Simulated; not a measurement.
# Cs2PtBr6Mo, PBE: a self-consistent calculation at fixed positions

Program: an electronic-structure code (development build), plane waves with its own PAW datasets. The cell is a crystal's, with a point defect. It was generated, and needn't be a real material.

## Input

Lengths are in Å, energies in eV and positions fractional. Keys for the starting density, mixing and convergence are left out.

```yaml
crystal:
  lattice:
    - [0.082538, 5.316915, 5.240189]
    - [5.504095, 0.042056, 5.280671]
    - [5.47616, 5.329462, 0.069991]
  atoms:
    - { symbol: Cs, position: [0.217302, 0.235125, 0.294835] }
    - { symbol: Cs, position: [0.764641, 0.743521, 0.733447] }
    - { symbol: Pt, position: [0.973952, 0.005242, 0.017566] }
    - { symbol: Br, position: [0.758391, 0.258083, 0.224413] }
    - { symbol: Br, position: [0.256816, 0.752221, 0.219417] }
    - { symbol: Br, position: [0.230457, 0.759212, 0.755483] }
    - { symbol: Br, position: [0.754446, 0.230229, 0.768696] }
    - { symbol: Br, position: [0.261474, 0.237783, 0.779329] }
    - { symbol: Br, position: [0.769107, 0.743047, 0.237317] }
    - { symbol: Mo, position: [0.582115, 0.511695, 0.353327] }
kpoints:
  mp_grid: { grid: [3, 3, 3], shift: [0.0, 0.0, 0.5] }
magnetization:
  spin_polarized: false
scf:
  occupations: { method: fermi_dirac }
  lower_state_search: "off"
hamiltonian:
  pseudopotentials: { kind: paw }
  xc: pbe
basis:
  ecutwfc: 420
```

## Result

- Free energy: -45523.9744 eV per cell, -4552.3974 eV per atom (its zero depends on the PAW datasets)
- Energy extrapolated to zero smearing: -45523.8329 eV per cell
- Valence electrons: 92
- k-points at the start of the run: 14
- Spin: not polarised

Electrons near each atom are the smooth valence density's integral over a sphere (radii in Å: Cs 1.40, Pt 1.40, Br 1.40, Mo 1.40). The spheres may overlap, only waves up to 11 Å⁻¹ are summed, and the values aren't ionic charges.

| Atom | Electrons |
|---|---|
| Cs 1 | 6.70 |
| Cs 2 | 6.69 |
| Pt 3 | 17.00 |
| Br 4 | 6.52 |
| Br 5 | 6.18 |
| Br 6 | 6.06 |
| Br 7 | 6.13 |
| Br 8 | 6.05 |
| Br 9 | 6.35 |
| Mo 10 | 12.85 |

Long-wave Fourier components of the smooth valence density, as its integral over the cell times exp(-iG·r), in electrons:

| h k l | d, Å | Re | Im |
|---|---|---|---|
| 1 1 1 | 6.221 | 4.76 | -3.26 |
| 0 1 0 | 6.156 | 5.28 | 0.43 |
| 0 0 1 | 6.113 | 10.3 | -10.4 |
| 1 0 0 | 6.095 | 8.36 | 8.24 |
| 0 1 1 | 5.448 | 21.1 | 7.62 |
| 1 0 1 | 5.302 | 23.7 | 5.09 |
| 1 1 0 | 5.224 | 22.9 | -5.34 |
| 1 1 2 | 3.819 | 16.3 | 4.66 |
| 1 2 1 | 3.810 | 22.7 | 4.38 |
| 1 -1 0 | 3.780 | 21.7 | -2.83 |
| 1 0 -1 | 3.732 | 13.5 | -4.60 |
| 2 1 1 | 3.732 | 22.3 | 3.33 |
| 0 1 -1 | 3.711 | 18.2 | -7.47 |
| 1 2 2 | 3.294 | 6.22 | -9.22 |

This state isn't known to be the ground state.
